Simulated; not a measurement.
# BaSnAg2Se4, a composed functional: a self-consistent calculation at fixed positions

Program: an electronic-structure code (development build), plane waves with its own PAW datasets. The cell is strained, with displaced atoms. It was generated, and needn't be a real material.

## Input

Lengths are in Å, energies in eV and positions fractional. Keys for the starting density, mixing and convergence are left out.

```yaml
crystal:
  lattice:
    - [-3.517203, 3.707494, 4.124236]
    - [3.516093, -3.703888, 4.120046]
    - [3.510488, 3.697517, -4.120994]
  atoms:
    - { symbol: Ba, position: [0.996999, 0.997293, 0.002811] }
    - { symbol: Sn, position: [0.492369, 0.493585, 0.987365] }
    - { symbol: Ag, position: [0.682815, 0.194623, 0.496351] }
    - { symbol: Ag, position: [0.306959, 0.809431, 0.505586] }
    - { symbol: Se, position: [0.523578, 0.535577, 0.405486] }
    - { symbol: Se, position: [0.133768, 0.120067, 0.591431] }
    - { symbol: Se, position: [0.48089, 0.879096, 0.006367] }
    - { symbol: Se, position: [0.874909, 0.478445, 0.003723] }
kpoints:
  mp_grid: { grid: [3, 4, 4], shift: [0.0, 0.5, 0.5] }
magnetization:
  spin_polarized: false
scf:
  occupations: { method: fermi_dirac }
  lower_state_search: "off"
hamiltonian:
  pseudopotentials: { kind: paw }
  xc:
    exchange: { pbe: { weight: 1.0, kappa: 1.194, mu: 0.1237 } }
    correlation: lyp
basis:
  ecutwfc: 420
```

## Result

- Free energy: -48494.5906 eV per cell, -6061.8238 eV per atom (its zero depends on the PAW datasets)
- Energy extrapolated to zero smearing: -48494.5880 eV per cell
- Valence electrons: 126
- k-points at the start of the run: 24
- Spin: not polarised

Electrons near each atom are the smooth valence density's integral over a sphere (radii in Å: Ba 1.40, Sn 1.40, Ag 1.40, Se 1.40). The spheres may overlap, only waves up to 11 Å⁻¹ are summed, and the values aren't ionic charges.

| Atom | Electrons |
|---|---|
| Ba 1 | 7.32 |
| Sn 2 | 12.42 |
| Ag 3 | 18.03 |
| Ag 4 | 18.08 |
| Se 5 | 15.09 |
| Se 6 | 15.15 |
| Se 7 | 15.12 |
| Se 8 | 15.09 |

Long-wave Fourier components of the smooth valence density, as its integral over the cell times exp(-iG·r), in electrons:

| h k l | d, Å | Re | Im |
|---|---|---|---|
| 1 0 0 | 5.511 | -25.8 | -0.94 |
| 0 1 -1 | 5.507 | -23.8 | 0.88 |
| 1 0 -1 | 5.348 | -0.30 | 3.17 |
| 0 1 0 | 5.347 | -0.13 | 0.78 |
| 1 -1 0 | 5.102 | -9.45 | -1.63 |
| 0 0 1 | 5.093 | -10.4 | -0.14 |
| 1 1 -1 | 4.122 | -36.6 | 0.67 |
| 1 -1 1 | 3.703 | 3.93 | 2.27 |
| 1 -1 -1 | 3.513 | 1.18 | 0.46 |
| 2 0 -1 | 3.208 | 30.0 | 35.3 |
| 0 2 -1 | 3.205 | 31.2 | 33.5 |
| 1 1 0 | 3.205 | 27.8 | -32.1 |
| 1 1 -2 | 3.203 | 30.0 | -34.7 |
| 2 -1 0 | 3.047 | 9.41 | -24.1 |

This state isn't known to be the ground state.
